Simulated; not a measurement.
# In2Pd2Sb2, PBE: a self-consistent calculation at fixed positions

Program: an electronic-structure code (development build), plane waves with its own PAW datasets. The cell is a known structure type with other elements put in, then strained and with its atoms displaced. It was generated, and needn't be a real material.

## Input

Lengths are in Å, energies in eV and positions fractional. Keys for the starting density, mixing and convergence are left out.

```yaml
crystal:
  lattice:
    - [2.089248, 3.737808, -0.008344]
    - [-2.123223, 3.757423, -0.015547]
    - [0.014125, -0.02705, 8.414926]
  atoms:
    - { symbol: In, position: [0.004608, 0.963739, 0.996187] }
    - { symbol: In, position: [0.001877, 0.985817, 0.503298] }
    - { symbol: Pd, position: [0.297726, 0.354978, 0.24433] }
    - { symbol: Pd, position: [0.664072, 0.658485, 0.742962] }
    - { symbol: Sb, position: [0.313391, 0.342514, 0.753089] }
    - { symbol: Sb, position: [0.670999, 0.669253, 0.245035] }
kpoints:
  mp_grid: { grid: [5, 5, 2], shift: [0.0, 0.5, 0.5] }
magnetization:
  spin_polarized: false
scf:
  occupations: { method: fermi_dirac }
  lower_state_search: "off"
hamiltonian:
  pseudopotentials: { kind: paw }
  xc: pbe
basis:
  ecutwfc: 420
```

## Result

- Free energy: -38109.8005 eV per cell, -6351.6334 eV per atom (its zero depends on the PAW datasets)
- Energy extrapolated to zero smearing: -38109.7415 eV per cell
- Valence electrons: 92
- k-points at the start of the run: 25
- Spin: not polarised

Electrons near each atom are the smooth valence density's integral over a sphere (radii in Å: In 1.40, Pd 1.40, Sb 1.40). The spheres may overlap, only waves up to 11 Å⁻¹ are summed, and the values aren't ionic charges.

| Atom | Electrons |
|---|---|
| In 1 | 11.36 |
| In 2 | 11.34 |
| Pd 3 | 17.62 |
| Pd 4 | 17.60 |
| Sb 5 | 13.39 |
| Sb 6 | 13.41 |

Long-wave Fourier components of the smooth valence density, as its integral over the cell times exp(-iG·r), in electrons:

| h k l | d, Å | Re | Im |
|---|---|---|---|
| 0 0 1 | 8.415 | 0.55 | 0.53 |
| 0 0 2 | 4.207 | -31.6 | -2.48 |
| 1 1 0 | 3.747 | -7.48 | 1.24 |
| 0 1 0 | 3.687 | -8.80 | 3.82 |
| 1 0 0 | 3.658 | -2.07 | -2.10 |
| 1 1 -1 | 3.432 | -5.97 | -0.10 |
| 1 1 1 | 3.415 | 5.12 | 3.67 |
| 0 1 -1 | 3.384 | 3.77 | -0.22 |
| 0 1 1 | 3.369 | -4.56 | 1.03 |
| 1 0 -1 | 3.355 | 5.51 | 0.60 |
| 1 0 1 | 3.354 | -5.64 | -2.52 |
| 1 1 -2 | 2.807 | 35.3 | 1.89 |
| 0 0 3 | 2.805 | -1.00 | 0.97 |
| 1 1 2 | 2.790 | 33.1 | 3.91 |

This state isn't known to be the ground state.
